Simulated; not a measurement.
# Co2VGa, PBE: a self-consistent calculation at fixed positions

Program: an electronic-structure code (development build), plane waves with its own PAW datasets. The cell is strained, with displaced atoms. It was generated, and needn't be a real material.

## Input

Lengths are in Å, energies in eV and positions fractional. Keys for the starting density, mixing and convergence are left out.

```yaml
crystal:
  lattice:
    - [0.12029, 2.8431, 2.889668]
    - [2.927165, -0.01783, 3.027787]
    - [2.931675, 2.98573, -0.022341]
  atoms:
    - { symbol: Co, position: [0.263744, 0.233247, 0.258751] }
    - { symbol: Co, position: [0.746301, 0.753972, 0.767452] }
    - { symbol: V, position: [0.51003, 0.49416, 0.495492] }
    - { symbol: Ga, position: [0.995473, 0.984636, 0.011586] }
kpoints:
  mp_grid: { grid: [6, 5, 5], shift: [0.0, 0.5, 0.5] }
magnetization:
  spin_polarized: false
scf:
  occupations: { method: fermi_dirac }
  lower_state_search: "off"
hamiltonian:
  pseudopotentials: { kind: paw }
  xc: pbe
basis:
  ecutwfc: 420
```

## Result

- Free energy: -16948.6193 eV per cell, -4237.1548 eV per atom (its zero depends on the PAW datasets)
- Energy extrapolated to zero smearing: -16948.5217 eV per cell
- Valence electrons: 60
- k-points at the start of the run: 76
- Spin: not polarised

Electrons near each atom are the smooth valence density's integral over a sphere (radii in Å: Co 1.39, V 1.40, Ga 1.40). The spheres may overlap, only waves up to 11 Å⁻¹ are summed, and the values aren't ionic charges.

| Atom | Electrons |
|---|---|
| Co 1 | 16.94 |
| Co 2 | 16.92 |
| V 3 | 12.36 |
| Ga 4 | 12.51 |

Long-wave Fourier components of the smooth valence density, as the integral over the cell of the density times exp(-iG·r), in electrons:

| h k l | d, Å | Re | Im |
|---|---|---|---|
| 0 0 1 | 3.434 | 1.36 | -1.04 |
| 0 1 0 | 3.425 | 2.36 | 0.68 |
| 1 1 1 | 3.403 | -0.38 | 0.56 |
| 1 0 0 | 3.218 | -0.73 | 0.87 |
| 1 1 0 | 2.965 | -7.90 | 0.70 |
| 1 0 1 | 2.918 | -7.64 | 2.17 |
| 0 1 1 | 2.865 | -7.66 | 1.78 |
| 0 1 -1 | 2.140 | 33.3 | 3.75 |
| 1 2 1 | 2.104 | 32.9 | 0.63 |
| 1 1 2 | 2.092 | 32.6 | -3.05 |
| 2 1 1 | 2.024 | 31.8 | -1.81 |
| 1 0 -1 | 2.019 | 31.7 | 1.16 |
| 1 -1 0 | 2.000 | 31.4 | -2.39 |
| 1 2 0 | 1.821 | -0.07 | 1.30 |

This state isn't known to be the ground state. Spin polarisation was switched off, and a magnetic state may lie much lower.
